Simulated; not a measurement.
# Pu2O2I2, RPBE with spin-orbit coupling: a self-consistent calculation at fixed positions

Program: an electronic-structure code (development build), plane waves with its own PAW datasets. The cell matches entry 9009180 of the Crystallography Open Database, at 1.008 times its volume per atom.

## Input

Lengths are in Å, energies in eV and positions fractional. Keys for the starting density, mixing and convergence are left out.

```yaml
crystal:
  lattice:
    - [4.053033, 0.0, 0.0]
    - [0.0, 4.053033, 0.0]
    - [0.0, 0.0, 9.194027]
  atoms:
    - { symbol: Pu, position: [0.0, 0.5, 0.13], spin: 5, spin_axis: [0.0, 0.0, 1.0] }
    - { symbol: Pu, position: [0.5, 0.0, 0.87], spin: 5, spin_axis: [0.0, 0.0, 1.0] }
    - { symbol: O, position: [0.0, 0.0, 0.0] }
    - { symbol: O, position: [0.5, 0.5, 0.0] }
    - { symbol: I, position: [0.0, 0.5, 0.67] }
    - { symbol: I, position: [0.5, 0.0, 0.33] }
kpoints:
  mp_grid: { grid: [5, 5, 2], shift: [0.5, 0.5, 0.0] }
magnetization:
  noncollinear: true
  spin_orbit: true
scf:
  occupations: { method: gaussian, width: 0.1605 }
hamiltonian:
  pseudopotentials: { kind: paw_fr }
  xc: rpbe
basis:
  ecutwfc: 420
```

## Result

- Free energy: -46576.8582 eV per cell, -7762.8097 eV per atom (its zero depends on the PAW datasets)
- Energy extrapolated to zero smearing: -46576.7930 eV per cell
- Valence electrons: 78
- k-points at the start of the run: 12
- Spin: spinor wavefunctions
- Total spin moment of the cell: about (0.0, 0.0, 9.4) μB

Electrons near each atom are the smooth valence density's integral over a sphere (radii in Å: Pu 1.40, O 0.95, I 1.40). The spheres may overlap, only waves up to 11 Å⁻¹ are summed, and the values aren't ionic charges. The spin moments are the program's own, under a smooth weight round each atom that overlaps its neighbours', so an atom can show some of a neighbour's spin and they needn't add up to the total.

| Atom | Electrons | Spin moment (x, y, z), μB |
|---|---|---|
| Pu 1 | 13.24 | 0.00, 0.00, 4.01 |
| Pu 2 | 13.24 | 0.00, 0.00, 4.01 |
| O 3 | 5.72 | 0.00, 0.00, 0.15 |
| O 4 | 5.72 | 0.00, 0.00, 0.15 |
| I 5 | 15.15 | 0.00, 0.00, -0.01 |
| I 6 | 15.15 | 0.00, 0.00, -0.01 |

Long-wave Fourier components of the smooth valence density, as the integral over the cell of the density times exp(-iG·r), in electrons:

| h k l | d, Å | Re | Im |
|---|---|---|---|
| 0 0 1 | 9.194 | 16.1 | 0.00 |
| 0 0 2 | 4.597 | -4.93 | 0.00 |
| 0 1 1 | 3.709 | 0.00 | -7.20 |
| 0 1 -1 | 3.709 | 0.00 | 7.20 |
| 1 0 1 | 3.709 | 0.00 | 7.20 |
| 1 0 -1 | 3.709 | 0.00 | -7.20 |
| 0 0 3 | 3.065 | 17.8 | 0.00 |
| 0 1 2 | 3.040 | 0.00 | 32.5 |
| 0 1 -2 | 3.040 | 0.00 | -32.5 |
| 1 0 2 | 3.040 | 0.00 | -32.5 |
| 1 0 -2 | 3.040 | 0.00 | 32.5 |
| 1 1 0 | 2.866 | -24.7 | 0.00 |
| 1 -1 0 | 2.866 | -24.7 | 0.00 |
| 1 1 1 | 2.736 | 8.36 | 0.00 |

This state isn't known to be the ground state. An open f shell has many self-consistent states, and a run often ends in a higher one.
